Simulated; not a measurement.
# Sr2O2F, r2SCAN: a self-consistent calculation at fixed positions

Program: an electronic-structure code (development build), plane waves with its own PAW datasets. The cell is a crystal's, with a point defect. It was generated, and needn't be a real material.

## Input

Lengths are in Å, energies in eV and positions fractional. Keys for the starting density, mixing and convergence are left out.

```yaml
crystal:
  lattice:
    - [-2.679512, 5.428921, 2.542754]
    - [2.908322, 0.028745, 2.714074]
    - [2.832824, 2.738995, 0.104243]
  atoms:
    - { symbol: Sr, position: [0.998747, 0.984561, 0.981988] }
    - { symbol: Sr, position: [0.481283, 0.464721, 0.027535] }
    - { symbol: O, position: [0.253124, 0.77159, 0.483884] }
    - { symbol: O, position: [0.734035, 0.216984, 0.504472] }
    - { symbol: F, position: [0.711542, 0.118163, 0.805164] }
kpoints:
  mp_grid: { grid: [3, 6, 6], shift: [0.5, 0.5, 0.0] }
magnetization:
  spin_polarized: false
scf:
  occupations: { method: cold, width: 0.0568 }
  lower_state_search: "off"
hamiltonian:
  pseudopotentials: { kind: paw }
  xc: r2scan
basis:
  ecutwfc: 500
```

## Result

- Free energy: -9047.0149 eV per cell, -1809.4030 eV per atom (its zero depends on the PAW datasets)
- Energy extrapolated to zero smearing: -9047.0147 eV per cell
- Valence electrons: 39
- k-points at the start of the run: 54
- Spin: not polarised

Electrons near each atom are the smooth valence density's integral over a sphere (radii in Å: Sr 1.40, O 0.95, F 0.96). The spheres may overlap, only waves up to 11 Å⁻¹ are summed, and the values aren't ionic charges.

| Atom | Electrons |
|---|---|
| Sr 1 | 8.20 |
| Sr 2 | 8.18 |
| O 3 | 5.59 |
| O 4 | 7.54 |
| F 5 | 8.23 |

Long-wave Fourier components of the smooth valence density, as its integral over the cell times exp(-iG·r), in electrons:

| h k l | d, Å | Re | Im |
|---|---|---|---|
| 1 0 0 | 6.105 | -2.11 | 5.16 |
| 0 1 1 | 3.438 | 3.68 | 3.04 |
| 1 0 1 | 3.262 | -5.38 | 1.79 |
| 0 1 0 | 3.233 | 5.65 | -3.94 |
| 1 1 1 | 3.228 | -2.85 | 4.90 |
| 1 -1 0 | 3.183 | -3.81 | 1.93 |
| 0 0 1 | 3.066 | 2.13 | 4.14 |
| 2 0 0 | 3.053 | -4.32 | -1.95 |
| 1 -1 -1 | 2.808 | 18.2 | 4.01 |
| 2 0 1 | 2.719 | 17.1 | -3.08 |
| 1 1 0 | 2.614 | 17.7 | 6.50 |
| 2 -1 0 | 2.537 | -1.98 | -4.74 |
| 2 1 1 | 2.492 | -0.87 | -3.67 |
| 1 0 -1 | 2.408 | 4.69 | 1.30 |

This state isn't known to be the ground state.
